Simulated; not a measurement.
# S4Pt2Rb4, PBE: a self-consistent calculation at fixed positions

Program: an electronic-structure code (development build), plane waves with its own PAW datasets. The cell is disordered. It was generated, and needn't be a real material.

## Input

Lengths are in Å, energies in eV and positions fractional. Keys for the starting density, mixing and convergence are left out.

```yaml
crystal:
  lattice:
    - [7.173863, 0.548398, 0.120371]
    - [0.666503, 6.31282, -0.466537]
    - [0.712226, -0.170835, 6.665947]
  atoms:
    - { symbol: S, position: [0.677738, 0.812119, 0.445169] }
    - { symbol: S, position: [0.282791, 0.841201, 0.457997] }
    - { symbol: S, position: [0.738151, 0.189752, 0.077096] }
    - { symbol: S, position: [0.223276, 0.309862, 0.273643] }
    - { symbol: Pt, position: [0.455067, 0.157575, 0.480469] }
    - { symbol: Pt, position: [0.940522, 0.79666, 0.672774] }
    - { symbol: Rb, position: [0.824994, 0.352386, 0.493467] }
    - { symbol: Rb, position: [0.036362, 0.724752, 0.140491] }
    - { symbol: Rb, position: [0.143163, 0.172871, 0.859591] }
    - { symbol: Rb, position: [0.54376, 0.78321, 0.011084] }
kpoints:
  mp_grid: { grid: [3, 3, 3], shift: [0.5, 0.0, 0.0] }
magnetization:
  spin_polarized: false
scf:
  occupations: { method: fermi_dirac }
  lower_state_search: "off"
hamiltonian:
  pseudopotentials: { kind: paw }
  xc: pbe
basis:
  ecutwfc: 420
```

## Result

- Free energy: -41724.5469 eV per cell, -4172.4547 eV per atom (its zero depends on the PAW datasets)
- Energy extrapolated to zero smearing: -41724.4218 eV per cell
- Valence electrons: 96
- k-points at the start of the run: 14
- Spin: not polarised

Electrons near each atom are the smooth valence density's integral over a sphere (radii in Å: S 1.32, Pt 1.40, Rb 1.40). The spheres may overlap, only waves up to 11 Å⁻¹ are summed, and the values aren't ionic charges.

| Atom | Electrons |
|---|---|
| S 1 | 5.22 |
| S 2 | 5.07 |
| S 3 | 5.09 |
| S 4 | 5.22 |
| Pt 5 | 16.80 |
| Pt 6 | 16.72 |
| Rb 7 | 7.53 |
| Rb 8 | 7.52 |
| Rb 9 | 7.52 |
| Rb 10 | 7.47 |

Long-wave Fourier components of the smooth valence density, as the integral over the cell of the density times exp(-iG·r), in electrons:

| h k l | d, Å | Re | Im |
|---|---|---|---|
| 1 0 0 | 7.011 | 4.94 | 2.37 |
| 0 0 1 | 6.616 | -20.1 | 0.81 |
| 0 1 0 | 6.224 | 17.4 | 3.21 |
| 1 0 1 | 5.185 | 3.06 | 11.7 |
| 1 1 0 | 5.172 | -16.6 | 13.1 |
| 0 1 -1 | 4.808 | 2.65 | 1.02 |
| 1 0 -1 | 4.509 | 11.1 | -13.5 |
| 0 1 1 | 4.301 | -13.3 | 11.6 |
| 1 -1 0 | 4.267 | 1.25 | -18.7 |
| 1 1 1 | 4.095 | 6.79 | -9.39 |
| 1 1 -1 | 4.055 | 11.3 | -11.2 |
| 1 -1 1 | 3.881 | 11.7 | 32.6 |
| 2 0 0 | 3.506 | 12.6 | 6.55 |
| 1 -1 -1 | 3.349 | -1.11 | 7.51 |

This state isn't known to be the ground state.
